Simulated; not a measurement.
# Pt10Er2, PBE: a self-consistent calculation at fixed positions

Program: an electronic-structure code (development build), plane waves with its own PAW datasets. The cell is a known structure type with other elements put in, at an estimated volume. It was generated, and needn't be a real material.

## Input

Lengths are in Å, energies in eV and positions fractional. Keys for the starting density, mixing and convergence are left out.

```yaml
crystal:
  lattice:
    - [2.6539074, 4.59670606, 0.0]
    - [7.96172421, -4.59670606, 0.0]
    - [0.0, 0.0, 4.32670374]
  atoms:
    - { symbol: Pt, position: [0.25, 0.25, 0.5] }
    - { symbol: Pt, position: [0.75, 0.75, 0.5] }
    - { symbol: Pt, position: [0.0, 0.5, 0.5] }
    - { symbol: Pt, position: [0.5, 0.0, 0.5] }
    - { symbol: Pt, position: [0.25, 0.75, 0.5] }
    - { symbol: Pt, position: [0.75, 0.25, 0.5] }
    - { symbol: Er, position: [0.0, 0.0, 0.0] }
    - { symbol: Er, position: [0.5, 0.5, 0.0] }
    - { symbol: Pt, position: [0.0, 0.3333, 0.0] }
    - { symbol: Pt, position: [0.5, 0.8333, 0.0] }
    - { symbol: Pt, position: [0.49995, 0.16665, 0.0] }
    - { symbol: Pt, position: [0.99995, 0.66665, 0.0] }
kpoints:
  mp_grid: { grid: [4, 2, 4], shift: [0.5, 0.5, 0.5] }
magnetization:
  spin_polarized: true
scf:
  occupations: { method: fermi_dirac }
hamiltonian:
  pseudopotentials: { kind: paw }
  xc: pbe
basis:
  ecutwfc: 420
```

## Result

- Free energy: -149412.0737 eV per cell, -12451.0061 eV per atom (its zero depends on the PAW datasets)
- Energy extrapolated to zero smearing: -149411.8356 eV per cell
- Valence electrons: 224
- k-points at the start of the run: 16 (the crystal's symmetry wasn't imposed)
- Spin: collinear

Electrons near each atom are the smooth valence density's integral over a sphere (radii in Å: Pt 1.40, Er 1.40). The spheres may overlap, only waves up to 11 Å⁻¹ are summed, and the values aren't ionic charges. The spin moments are the program's own, from other spheres that don't overlap.

| Atom | Electrons | Spin moment, μB |
|---|---|---|
| Pt 1 | 17.22 | 0.00 |
| Pt 2 | 17.22 | 0.00 |
| Pt 3 | 17.23 | 0.01 |
| Pt 4 | 17.23 | 0.01 |
| Pt 5 | 17.22 | 0.00 |
| Pt 6 | 17.22 | 0.00 |
| Er 7 | 19.83 | 2.58 |
| Er 8 | 19.83 | 2.58 |
| Pt 9 | 17.20 | 0.01 |
| Pt 10 | 17.20 | 0.01 |
| Pt 11 | 17.20 | 0.01 |
| Pt 12 | 17.20 | 0.01 |

Long-wave Fourier components of the smooth valence density, as its integral over the cell times exp(-iG·r), in electrons:

| h k l | d, Å | Re | Im |
|---|---|---|---|
| 1 -1 0 | 4.597 | -21.7 | 0.00 |
| 0 2 0 | 4.597 | -21.7 | -0.01 |
| 1 1 0 | 4.597 | -21.7 | -0.01 |
| 0 0 1 | 4.327 | 7.25 | 0.00 |
| 1 -1 1 | 3.151 | 29.8 | 0.00 |
| 1 -1 -1 | 3.151 | 29.8 | 0.00 |
| 0 2 1 | 3.151 | 29.7 | -0.01 |
| 0 2 -1 | 3.151 | 29.7 | -0.01 |
| 1 1 1 | 3.151 | 29.7 | -0.01 |
| 1 1 -1 | 3.151 | 29.7 | -0.01 |
| 1 -3 0 | 2.654 | 45.2 | -0.01 |
| 2 0 0 | 2.654 | 45.1 | 0.01 |
| 1 3 0 | 2.654 | 45.2 | 0.02 |
| 2 -2 0 | 2.298 | 55.0 | 0.00 |

This state isn't known to be the ground state. An open f shell has many self-consistent states, and a run often ends in a higher one.
